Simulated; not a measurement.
# In2Si2O7, PBE: a self-consistent calculation at fixed positions

Program: an electronic-structure code (development build), plane waves with its own PAW datasets. The cell is disordered. It was generated, and needn't be a real material.

## Input

Lengths are in Å, energies in eV and positions fractional. Keys for the starting density, mixing and convergence are left out.

```yaml
crystal:
  lattice:
    - [5.122239, -0.073099, -0.632268]
    - [-0.873214, 5.285171, 0.585778]
    - [-0.586305, -0.875099, 4.957122]
  atoms:
    - { symbol: In, position: [0.488232, 0.64219, 0.189737] }
    - { symbol: In, position: [0.743684, 0.187708, 0.251636] }
    - { symbol: Si, position: [0.598211, 0.896351, 0.747155] }
    - { symbol: Si, position: [0.61531, 0.421411, 0.695602] }
    - { symbol: O, position: [0.314209, 0.206507, 0.905329] }
    - { symbol: O, position: [0.242777, 0.270076, 0.349492] }
    - { symbol: O, position: [0.024058, 0.374962, 0.944929] }
    - { symbol: O, position: [0.176728, 0.588252, 0.698453] }
    - { symbol: O, position: [0.021601, 0.608077, 0.246195] }
    - { symbol: O, position: [0.055126, 0.98263, 0.052374] }
    - { symbol: O, position: [0.222589, 0.926604, 0.431904] }
kpoints:
  mp_grid: { grid: [4, 4, 4], shift: [0.0, 0.0, 0.5] }
magnetization:
  spin_polarized: false
scf:
  occupations: { method: fermi_dirac }
  lower_state_search: "off"
hamiltonian:
  pseudopotentials: { kind: paw }
  xc: pbe
basis:
  ecutwfc: 420
```

## Result

- Free energy: -16413.5623 eV per cell, -1492.1420 eV per atom (its zero depends on the PAW datasets)
- Energy extrapolated to zero smearing: -16413.4418 eV per cell
- Valence electrons: 76
- k-points at the start of the run: 32
- Spin: not polarised

Electrons near each atom are the smooth valence density's integral over a sphere (radii in Å: In 1.40, Si 1.40, O 0.95). The spheres may overlap, only waves up to 11 Å⁻¹ are summed, and the values aren't ionic charges.

| Atom | Electrons |
|---|---|
| In 1 | 11.36 |
| In 2 | 11.36 |
| Si 3 | 2.98 |
| Si 4 | 3.05 |
| O 5 | 5.37 |
| O 6 | 5.40 |
| O 7 | 5.35 |
| O 8 | 5.31 |
| O 9 | 5.34 |
| O 10 | 5.30 |
| O 11 | 5.31 |

Long-wave Fourier components of the smooth valence density, as its integral over the cell times exp(-iG·r), in electrons:

| h k l | d, Å | Re | Im |
|---|---|---|---|
| 0 1 0 | 5.270 | -4.41 | -6.30 |
| 1 0 0 | 4.915 | 2.74 | -11.3 |
| 0 0 1 | 4.908 | 7.69 | -18.7 |
| 1 -1 0 | 4.028 | -2.85 | 5.53 |
| 1 0 -1 | 3.997 | -3.25 | 0.07 |
| 0 1 -1 | 3.769 | -0.93 | -1.82 |
| 0 1 1 | 3.438 | -1.85 | -5.09 |
| 1 -1 -1 | 3.334 | 2.80 | 4.39 |
| 1 1 0 | 3.276 | 4.33 | -1.33 |
| 1 0 1 | 3.112 | 8.44 | 3.98 |
| 1 1 -1 | 3.054 | 2.31 | 7.59 |
| 1 -1 1 | 2.932 | 7.65 | 4.32 |
| 0 2 0 | 2.635 | -4.20 | -10.7 |
| 1 -2 0 | 2.549 | 4.76 | -9.10 |

This state isn't known to be the ground state.
